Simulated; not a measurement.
# PdO2Pt2, PBE with spin-orbit coupling: a self-consistent calculation at fixed positions

Program: an electronic-structure code (development build), plane waves with its own PAW datasets. The cell is a known structure type with other elements put in, at an estimated volume. It was generated, and needn't be a real material.

## Input

Lengths are in Å, energies in eV and positions fractional. Keys for the starting density, mixing and convergence are left out.

```yaml
crystal:
  lattice:
    - [0.0, 2.909874, 0.0]
    - [4.406581, 0.0, 0.0]
    - [2.203291, 1.454937, -4.787346]
  atoms:
    - { symbol: Pd, position: [0.0, 0.0, 0.0], spin: 1, spin_axis: [0.403, 0.26612, -0.87565] }
    - { symbol: O, position: [0.3627, 0.8627, 0.2746] }
    - { symbol: O, position: [0.6373, 0.1373, 0.7254] }
    - { symbol: Pt, position: [0.35758, 0.35758, 0.28484] }
    - { symbol: Pt, position: [0.64242, 0.64242, 0.71516] }
kpoints:
  mp_grid: { grid: [6, 5, 4], shift: [0.5, 0.0, 0.5] }
magnetization:
  noncollinear: true
  spin_orbit: true
scf:
  occupations: { method: fermi_dirac }
hamiltonian:
  pseudopotentials: { kind: paw_fr }
  xc: pbe
basis:
  ecutwfc: 420
```

## Result

- Free energy: -33218.0954 eV per cell, -6643.6191 eV per atom (its zero depends on the PAW datasets)
- Energy extrapolated to zero smearing: -33218.0189 eV per cell
- Valence electrons: 66
- k-points at the start of the run: 60
- Spin: spinor wavefunctions, with every site's spin moment under 0.01 μB

Electrons near each atom are the smooth valence density's integral over a sphere (radii in Å: Pd 1.40, O 0.95, Pt 1.40). The spheres may overlap, only waves up to 11 Å⁻¹ are summed, and the values aren't ionic charges.

| Atom | Electrons |
|---|---|
| Pd 1 | 18.03 |
| O 2 | 5.68 |
| O 3 | 5.68 |
| Pt 4 | 16.83 |
| Pt 5 | 16.83 |

Long-wave Fourier components of the smooth valence density, as its integral over the cell times exp(-iG·r), in electrons:

| h k l | d, Å | Re | Im |
|---|---|---|---|
| 0 0 1 | 4.787 | 7.04 | 0.00 |
| 0 1 1 | 4.003 | 3.50 | 0.00 |
| 0 1 0 | 4.003 | 3.50 | 0.00 |
| 1 0 0 | 2.784 | -6.97 | 0.00 |
| 1 0 1 | 2.784 | -6.97 | 0.00 |
| 0 1 2 | 2.585 | 20.1 | 0.00 |
| 0 1 -1 | 2.585 | 20.1 | 0.00 |
| 1 1 1 | 2.428 | 19.3 | 0.00 |
| 1 -1 0 | 2.428 | 19.3 | 0.00 |
| 0 0 2 | 2.394 | -12.7 | 0.00 |
| 0 2 1 | 2.203 | 30.3 | 0.00 |
| 1 1 2 | 2.166 | 6.23 | 0.00 |
| 1 -1 -1 | 2.166 | 6.23 | 0.00 |
| 1 1 0 | 2.166 | 6.23 | 0.00 |

This state isn't known to be the ground state.
